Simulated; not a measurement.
# Y2O2I2, LDA with spin-orbit coupling: a self-consistent calculation at fixed positions

Program: an electronic-structure code (development build), plane waves with its own PAW datasets. The cell is a known structure type with other elements put in, at an estimated volume. It was generated, and needn't be a real material.

## Input

Lengths are in Å, energies in eV and positions fractional. Keys for the starting density, mixing and convergence are left out.

```yaml
crystal:
  lattice:
    - [4.104643, 0.0, 0.0]
    - [0.0, 4.104643, 0.0]
    - [0.0, 0.0, 9.039326]
  atoms:
    - { symbol: "Y", position: [0.0, 0.5, 0.135] }
    - { symbol: "Y", position: [0.5, 0.0, 0.865] }
    - { symbol: O, position: [0.0, 0.0, 0.0] }
    - { symbol: O, position: [0.5, 0.5, 0.0] }
    - { symbol: I, position: [0.0, 0.5, 0.66] }
    - { symbol: I, position: [0.5, 0.0, 0.34] }
kpoints:
  mp_grid: { grid: [5, 5, 2], shift: [0.0, 0.0, 0.5] }
magnetization:
  noncollinear: true
  spin_orbit: true
scf:
  occupations: { method: gaussian, width: 0.276 }
hamiltonian:
  pseudopotentials: { kind: paw_fr }
  xc: lda
basis:
  ecutwfc: 420
```

## Result

- Free energy: -23331.2100 eV per cell, -3888.5350 eV per atom (its zero depends on the PAW datasets)
- Energy extrapolated to zero smearing: -23331.2100 eV per cell
- Valence electrons: 68
- k-points at the start of the run: 6
- Spin: spinor wavefunctions, with every site's spin moment under 0.01 μB

Electrons near each atom are the smooth valence density's integral over a sphere (radii in Å: Y 1.40, O 0.95, I 1.40). The spheres may overlap, only waves up to 11 Å⁻¹ are summed, and the values aren't ionic charges.

| Atom | Electrons |
|---|---|
| Y 1 | 8.73 |
| Y 2 | 8.73 |
| O 3 | 5.61 |
| O 4 | 5.61 |
| I 5 | 15.11 |
| I 6 | 15.11 |

Long-wave Fourier components of the smooth valence density, as its integral over the cell times exp(-iG·r), in electrons:

| h k l | d, Å | Re | Im |
|---|---|---|---|
| 0 0 1 | 9.039 | 7.72 | 0.00 |
| 0 0 2 | 4.520 | -2.15 | 0.00 |
| 0 1 1 | 3.737 | 0.00 | -10.6 |
| 0 1 -1 | 3.737 | 0.00 | 10.6 |
| 1 0 1 | 3.737 | 0.00 | 10.6 |
| 1 0 -1 | 3.737 | 0.00 | -10.6 |
| 0 1 2 | 3.039 | 0.00 | 29.0 |
| 0 1 -2 | 3.039 | 0.00 | -29.0 |
| 1 0 2 | 3.039 | 0.00 | -29.0 |
| 1 0 -2 | 3.039 | 0.00 | 29.0 |
| 0 0 3 | 3.013 | 20.5 | 0.00 |
| 1 1 0 | 2.902 | -20.7 | 0.00 |
| 1 -1 0 | 2.902 | -20.7 | 0.00 |
| 1 1 1 | 2.764 | 12.3 | 0.00 |

This state isn't known to be the ground state.
